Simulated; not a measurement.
# Zn2Si2O8Ti4, PBE: a self-consistent calculation at fixed positions

Program: an electronic-structure code (development build), plane waves with its own PAW datasets. The cell is a slab in vacuum. It was generated, and needn't be a real material.

## Input

Lengths are in Å, energies in eV and positions fractional. Keys for the starting density, mixing and convergence are left out.

```yaml
crystal:
  lattice:
    - [6.587299, 0.0, 0.0]
    - [-0.042061, 5.207972, 0.0]
    - [0.0, 0.0, 15.008653]
  atoms:
    - { symbol: Zn, position: [0.027688, 0.173552, 0.185605] }
    - { symbol: Zn, position: [0.496104, 0.828993, 0.007187] }
    - { symbol: Si, position: [0.248478, 0.687243, 0.194272] }
    - { symbol: Si, position: [0.753405, 0.307045, 0.018467] }
    - { symbol: O, position: [0.730226, 0.547017, 0.332609] }
    - { symbol: O, position: [0.22511, 0.396599, 0.160743] }
    - { symbol: Ti, position: [0.528281, 0.174007, 0.187086] }
    - { symbol: Ti, position: [0.995837, 0.798526, 0.005102] }
    - { symbol: O, position: [0.326695, 0.705016, 0.291762] }
    - { symbol: O, position: [0.820446, 0.278311, 0.122762] }
    - { symbol: Ti, position: [0.769828, 0.67277, 0.183023] }
    - { symbol: Ti, position: [0.269394, 0.28576, 0.010654] }
    - { symbol: O, position: [0.965252, 0.212141, 0.301805] }
    - { symbol: O, position: [0.44582, 0.778176, 0.140206] }
    - { symbol: O, position: [0.586145, 0.155614, 0.338047] }
    - { symbol: O, position: [0.097796, 0.848471, 0.160985] }
kpoints:
  mp_grid: { grid: [3, 4, 1], shift: [0.0, 0.5, 0.0] }
magnetization:
  spin_polarized: false
scf:
  occupations: { method: fermi_dirac }
  lower_state_search: "off"
hamiltonian:
  pseudopotentials: { kind: paw }
  xc: pbe
basis:
  ecutwfc: 420
```

## Result

- Free energy: -22430.9719 eV per cell, -1401.9357 eV per atom (its zero depends on the PAW datasets)
- Energy extrapolated to zero smearing: -22430.5776 eV per cell
- Valence electrons: 128
- k-points at the start of the run: 6
- Spin: not polarised

Electrons near each atom are the smooth valence density's integral over a sphere (radii in Å: Zn 1.40, Si 1.40, O 0.95, Ti 1.40). The spheres may overlap, only waves up to 11 Å⁻¹ are summed, and the values aren't ionic charges.

| Atom | Electrons |
|---|---|
| Zn 1 | 13.40 |
| Zn 2 | 11.14 |
| Si 3 | 9.24 |
| Si 4 | 3.98 |
| O 5 | 5.15 |
| O 6 | 5.92 |
| Ti 7 | 10.59 |
| Ti 8 | 10.48 |
| O 9 | 5.69 |
| O 10 | 5.91 |
| Ti 11 | 10.55 |
| Ti 12 | 10.50 |
| O 13 | 5.36 |
| O 14 | 5.85 |
| O 15 | 5.17 |
| O 16 | 6.08 |

Long-wave Fourier components of the smooth valence density, as its integral over the cell times exp(-iG·r), in electrons:

| h k l | d, Å | Re | Im |
|---|---|---|---|
| 0 0 1 | 15.009 | 58.4 | -78.3 |
| 0 0 2 | 7.504 | -9.64 | -34.7 |
| 1 0 0 | 6.587 | -0.07 | -1.02 |
| 1 0 1 | 6.032 | 6.42 | -11.2 |
| 1 0 -1 | 6.032 | -2.28 | -8.06 |
| 0 1 0 | 5.208 | 5.02 | -2.05 |
| 0 0 3 | 5.003 | 2.41 | 4.39 |
| 1 0 2 | 4.950 | -8.73 | -13.8 |
| 1 0 -2 | 4.950 | 1.27 | -2.18 |
| 0 1 1 | 4.920 | -1.00 | 5.57 |
| 0 1 -1 | 4.920 | 14.0 | 6.48 |
| 0 1 2 | 4.279 | 2.70 | 7.30 |
| 0 1 -2 | 4.279 | 5.00 | 14.0 |
| 1 -1 0 | 4.101 | -0.55 | 4.10 |

This state isn't known to be the ground state.
